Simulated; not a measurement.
# Ba2Mn2Pb8, PBE: a self-consistent calculation at fixed positions

Program: an electronic-structure code (development build), plane waves with its own PAW datasets. The cell is a known structure type with other elements put in, then strained and with its atoms displaced. It was generated, and needn't be a real material.

## Input

Lengths are in Å, energies in eV and positions fractional. Keys for the starting density, mixing and convergence are left out.

```yaml
crystal:
  lattice:
    - [5.240414, -0.005811, -0.014679]
    - [2.630609, -9.489461, -0.049646]
    - [0.020861, -0.033586, -7.599867]
  atoms:
    - { symbol: Ba, position: [0.318862, 0.322086, 0.020042] }
    - { symbol: Ba, position: [0.655937, 0.693991, 0.502415] }
    - { symbol: Mn, position: [0.081227, 0.844584, 0.962241] }
    - { symbol: Mn, position: [0.889115, 0.163949, 0.459452] }
    - { symbol: Pb, position: [0.176061, 0.598525, 0.746369] }
    - { symbol: Pb, position: [0.809671, 0.396075, 0.2443] }
    - { symbol: Pb, position: [0.168843, 0.663631, 0.245393] }
    - { symbol: Pb, position: [0.839947, 0.346681, 0.742952] }
    - { symbol: Pb, position: [0.957188, 0.060196, 0.129153] }
    - { symbol: Pb, position: [0.042449, 0.916017, 0.628843] }
    - { symbol: Pb, position: [0.593386, 0.833681, 0.947828] }
    - { symbol: Pb, position: [0.417006, 0.176094, 0.460434] }
kpoints:
  mp_grid: { grid: [4, 2, 3], shift: [0.5, 0.5, 0.5] }
magnetization:
  spin_polarized: false
scf:
  occupations: { method: fermi_dirac }
  lower_state_search: "off"
hamiltonian:
  pseudopotentials: { kind: paw }
  xc: pbe
basis:
  ecutwfc: 420
```

## Result

- Free energy: -114944.2765 eV per cell, -9578.6897 eV per atom (its zero depends on the PAW datasets)
- Energy extrapolated to zero smearing: -114944.0922 eV per cell
- Valence electrons: 162
- k-points at the start of the run: 12
- Spin: not polarised

Electrons near each atom are the smooth valence density's integral over a sphere (radii in Å: Ba 1.40, Mn 1.40, Pb 1.40). The spheres may overlap, only waves up to 11 Å⁻¹ are summed, and the values aren't ionic charges.

| Atom | Electrons |
|---|---|
| Ba 1 | 7.46 |
| Ba 2 | 7.45 |
| Mn 3 | 14.69 |
| Mn 4 | 14.56 |
| Pb 5 | 12.08 |
| Pb 6 | 12.10 |
| Pb 7 | 12.05 |
| Pb 8 | 12.03 |
| Pb 9 | 12.13 |
| Pb 10 | 12.10 |
| Pb 11 | 12.05 |
| Pb 12 | 12.07 |

Long-wave Fourier components of the smooth valence density, as its integral over the cell times exp(-iG·r), in electrons:

| h k l | d, Å | Re | Im |
|---|---|---|---|
| 0 1 0 | 9.486 | 9.16 | 1.40 |
| 0 0 1 | 7.600 | -0.34 | -0.21 |
| 0 1 1 | 5.957 | -13.0 | 21.5 |
| 0 1 -1 | 5.905 | 14.9 | 22.3 |
| 1 1 0 | 5.054 | 33.2 | 3.92 |
| 1 0 0 | 5.048 | 37.9 | 2.22 |
| 0 2 0 | 4.743 | -20.2 | 4.86 |
| 1 1 1 | 4.223 | -4.13 | 2.68 |
| 1 0 1 | 4.211 | 7.12 | -8.31 |
| 1 0 -1 | 4.199 | -2.04 | -10.5 |
| 1 1 -1 | 4.194 | 2.18 | 9.15 |
| 0 2 1 | 4.040 | -14.7 | 34.7 |
| 1 2 0 | 4.039 | -3.53 | 2.86 |
| 1 -1 0 | 4.031 | -11.0 | -0.40 |

This state isn't known to be the ground state.
